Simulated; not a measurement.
# RbZn4As3, a composed functional: a self-consistent calculation at fixed positions

Program: an electronic-structure code (development build), plane waves with its own PAW datasets. The cell is a known structure type with other elements put in, then strained and with its atoms displaced. It was generated, and needn't be a real material.

## Input

Lengths are in Å, energies in eV and positions fractional. Keys for the starting density, mixing and convergence are left out.

```yaml
crystal:
  lattice:
    - [4.092428, 0.041146, 0.078124]
    - [0.041146, 4.134058, -0.082169]
    - [0.193784, -0.203819, 10.310053]
  atoms:
    - { symbol: Rb, position: [0.99758, 9.6e-05, 0.503847] }
    - { symbol: Zn, position: [0.010686, 0.500995, 0.158975] }
    - { symbol: Zn, position: [0.47384, 0.017724, 0.154391] }
    - { symbol: Zn, position: [0.975047, 0.506207, 0.845573] }
    - { symbol: Zn, position: [0.483207, 0.993088, 0.837815] }
    - { symbol: As, position: [0.495129, 0.504137, 0.295396] }
    - { symbol: As, position: [0.505602, 0.483658, 0.717007] }
    - { symbol: As, position: [0.972099, 0.988606, 0.998694] }
kpoints:
  mp_grid: { grid: [5, 4, 2], shift: [0.0, 0.0, 0.5] }
magnetization:
  spin_polarized: false
scf:
  occupations: { method: fermi_dirac }
  lower_state_search: "off"
hamiltonian:
  pseudopotentials: { kind: paw }
  xc:
    exchange: { pbe: { weight: 1.0, kappa: 1.114, mu: 0.1477 } }
    correlation: { pbe: { weight: 1.0, beta: 0.0345 } }
basis:
  ecutwfc: 420
```

## Result

- Free energy: -30927.0633 eV per cell, -3865.8829 eV per atom (its zero depends on the PAW datasets)
- Energy extrapolated to zero smearing: -30927.0541 eV per cell
- Valence electrons: 102
- k-points at the start of the run: 20
- Spin: not polarised

Electrons near each atom are the smooth valence density's integral over a sphere (radii in Å: Rb 1.40, Zn 1.40, As 1.40). The spheres may overlap, only waves up to 11 Å⁻¹ are summed, and the values aren't ionic charges.

| Atom | Electrons |
|---|---|
| Rb 1 | 7.46 |
| Zn 2 | 11.34 |
| Zn 3 | 11.34 |
| Zn 4 | 11.42 |
| Zn 5 | 11.40 |
| As 6 | 14.20 |
| As 7 | 14.29 |
| As 8 | 14.31 |

Long-wave Fourier components of the smooth valence density, as its integral over the cell times exp(-iG·r), in electrons:

| h k l | d, Å | Re | Im |
|---|---|---|---|
| 0 0 1 | 10.298 | 24.5 | 0.70 |
| 0 0 2 | 5.149 | -19.8 | 1.49 |
| 0 1 0 | 4.131 | -6.46 | -0.29 |
| 1 0 0 | 4.090 | -6.54 | 0.48 |
| 0 1 -1 | 3.888 | 11.7 | 0.38 |
| 1 0 1 | 3.852 | 8.96 | 0.53 |
| 0 1 1 | 3.782 | 11.6 | 1.35 |
| 1 0 -1 | 3.752 | 14.7 | 1.59 |
| 0 0 3 | 3.433 | -14.6 | -1.63 |
| 0 1 -2 | 3.287 | 35.9 | 3.59 |
| 1 0 2 | 3.264 | 32.1 | 1.44 |
| 0 1 2 | 3.161 | 30.7 | -0.44 |
| 1 0 -2 | 3.144 | 35.2 | 3.54 |
| 1 1 0 | 2.938 | 0.56 | 1.18 |

This state isn't known to be the ground state.
